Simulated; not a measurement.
# Bi2IO4, a composed functional: a self-consistent calculation at fixed positions

Program: an electronic-structure code (development build), plane waves with its own PAW datasets. The cell is a crystal's, with a point defect. It was generated, and needn't be a real material.

## Input

Lengths are in Å, energies in eV and positions fractional. Keys for the starting density, mixing and convergence are left out.

```yaml
crystal:
  lattice:
    - [3.833611, -0.077284, 0.049869]
    - [-0.077284, 3.972466, 0.036523]
    - [0.121046, 0.088651, 9.733695]
  atoms:
    - { symbol: Bi, position: [0.498119, 0.481761, 0.713411] }
    - { symbol: Bi, position: [0.478608, 0.428667, 0.228573] }
    - { symbol: I, position: [0.042924, 0.974973, 0.49388] }
    - { symbol: O, position: [0.486036, 0.00954, 0.862338] }
    - { symbol: O, position: [0.011148, 0.52529, 0.819289] }
    - { symbol: O, position: [0.444702, 0.012278, 0.151166] }
    - { symbol: O, position: [0.97326, 0.454075, 0.154976] }
kpoints:
  mp_grid: { grid: [5, 5, 2], shift: [0.0, 0.0, 0.5] }
magnetization:
  spin_polarized: false
scf:
  occupations: { method: fermi_dirac, width: 0.0584 }
  lower_state_search: "off"
hamiltonian:
  pseudopotentials: { kind: paw }
  xc: { exchange: rpbe, correlation: pbe }
total_charge: -1
basis:
  ecutwfc: 420
```

## Result

- Free energy: -34607.1859 eV per cell, -4943.8837 eV per atom (its zero depends on the PAW datasets)
- Energy extrapolated to zero smearing: -34607.1375 eV per cell
- Valence electrons: 72
- k-points at the start of the run: 25
- Spin: not polarised

Electrons near each atom are the smooth valence density's integral over a sphere (radii in Å: Bi 1.40, I 1.40, O 0.95). The spheres may overlap, only waves up to 11 Å⁻¹ are summed, and the values aren't ionic charges.

| Atom | Electrons |
|---|---|
| Bi 1 | 12.77 |
| Bi 2 | 13.38 |
| I 3 | 15.21 |
| O 4 | 5.37 |
| O 5 | 5.54 |
| O 6 | 5.72 |
| O 7 | 5.68 |

Long-wave Fourier components of the smooth valence density, as its integral over the cell times exp(-iG·r), in electrons:

| h k l | d, Å | Re | Im |
|---|---|---|---|
| 0 0 1 | 9.730 | -4.21 | -0.69 |
| 0 0 2 | 4.865 | -15.3 | -7.59 |
| 0 1 0 | 3.970 | -6.19 | -4.79 |
| 1 0 0 | 3.830 | -7.12 | -6.31 |
| 0 1 1 | 3.700 | -14.0 | -5.00 |
| 0 1 -1 | 3.651 | -4.26 | -1.06 |
| 1 0 1 | 3.596 | -12.5 | 2.19 |
| 1 0 -1 | 3.533 | -9.74 | 1.89 |
| 0 0 3 | 3.243 | -26.1 | -1.01 |
| 0 1 2 | 3.105 | 23.6 | 13.0 |
| 1 0 2 | 3.048 | 22.0 | 4.14 |
| 0 1 -2 | 3.047 | 29.7 | -1.03 |
| 1 0 -2 | 2.972 | 21.8 | -6.23 |
| 1 -1 0 | 2.813 | 6.31 | -9.20 |

This state isn't known to be the ground state.
